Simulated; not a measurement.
# SrAu5, r2SCAN: a self-consistent calculation at fixed positions

Program: an electronic-structure code (development build), plane waves with its own PAW datasets. The cell is a known structure type with other elements put in, at an estimated volume, with no exact symmetry. It was generated, and needn't be a real material.

## Input

Lengths are in Å, energies in eV and positions fractional. Keys for the starting density, mixing and convergence are left out.

```yaml
crystal:
  lattice:
    - [2.75862852, 4.94787114, -0.13701646]
    - [-2.93991906, 5.05254018, -0.17049245]
    - [0.02746132, -0.14564118, 4.61800237]
  atoms:
    - { symbol: Sr, position: [0.984086, 0.009767, 0.979508] }
    - { symbol: Au, position: [0.40169, 0.309757, 0.030435] }
    - { symbol: Au, position: [0.600176, 0.716274, 0.938933] }
    - { symbol: Au, position: [0.535038, 0.49981, 0.494408] }
    - { symbol: Au, position: [0.472626, 0.022797, 0.564658] }
    - { symbol: Au, position: [0.015201, 0.482515, 0.517548] }
kpoints:
  mp_grid: { grid: [4, 4, 4], shift: [0.5, 0.5, 0.5] }
magnetization:
  spin_polarized: false
scf:
  occupations: { method: fermi_dirac }
  lower_state_search: "off"
hamiltonian:
  pseudopotentials: { kind: paw }
  xc: r2scan
basis:
  ecutwfc: 500
```

## Result

- Free energy: -69373.6193 eV per cell, -11562.2699 eV per atom (its zero depends on the PAW datasets)
- Energy extrapolated to zero smearing: -69373.5842 eV per cell
- Valence electrons: 105
- k-points at the start of the run: 32
- Spin: not polarised

Electrons near each atom are the smooth valence density's integral over a sphere (radii in Å: Sr 1.40, Au 1.40). The spheres may overlap, only waves up to 11 Å⁻¹ are summed, and the values aren't ionic charges.

| Atom | Electrons |
|---|---|
| Sr 1 | 8.00 |
| Au 2 | 17.98 |
| Au 3 | 18.12 |
| Au 4 | 18.02 |
| Au 5 | 18.10 |
| Au 6 | 17.88 |

Long-wave Fourier components of the smooth valence density, as the integral over the cell of the density times exp(-iG·r), in electrons:

| h k l | d, Å | Re | Im |
|---|---|---|---|
| 0 1 0 | 5.025 | -18.0 | -3.74 |
| 1 1 0 | 4.990 | -19.3 | -2.95 |
| 1 0 0 | 4.872 | -33.7 | 0.10 |
| 0 0 1 | 4.611 | -8.65 | 10.9 |
| 1 1 -1 | 3.496 | 2.67 | 12.9 |
| 0 1 -1 | 3.467 | 18.4 | -2.01 |
| 1 0 -1 | 3.386 | -0.23 | 5.06 |
| 0 1 1 | 3.332 | 5.82 | 7.30 |
| 1 0 1 | 3.313 | -6.57 | -3.69 |
| 1 1 1 | 3.287 | 15.9 | -2.72 |
| 1 2 0 | 2.919 | 15.8 | 1.21 |
| 1 -1 0 | 2.848 | 11.1 | -1.61 |
| 2 1 0 | 2.829 | 11.8 | 6.71 |
| 1 2 -1 | 2.535 | 31.2 | -7.41 |

This state isn't known to be the ground state.
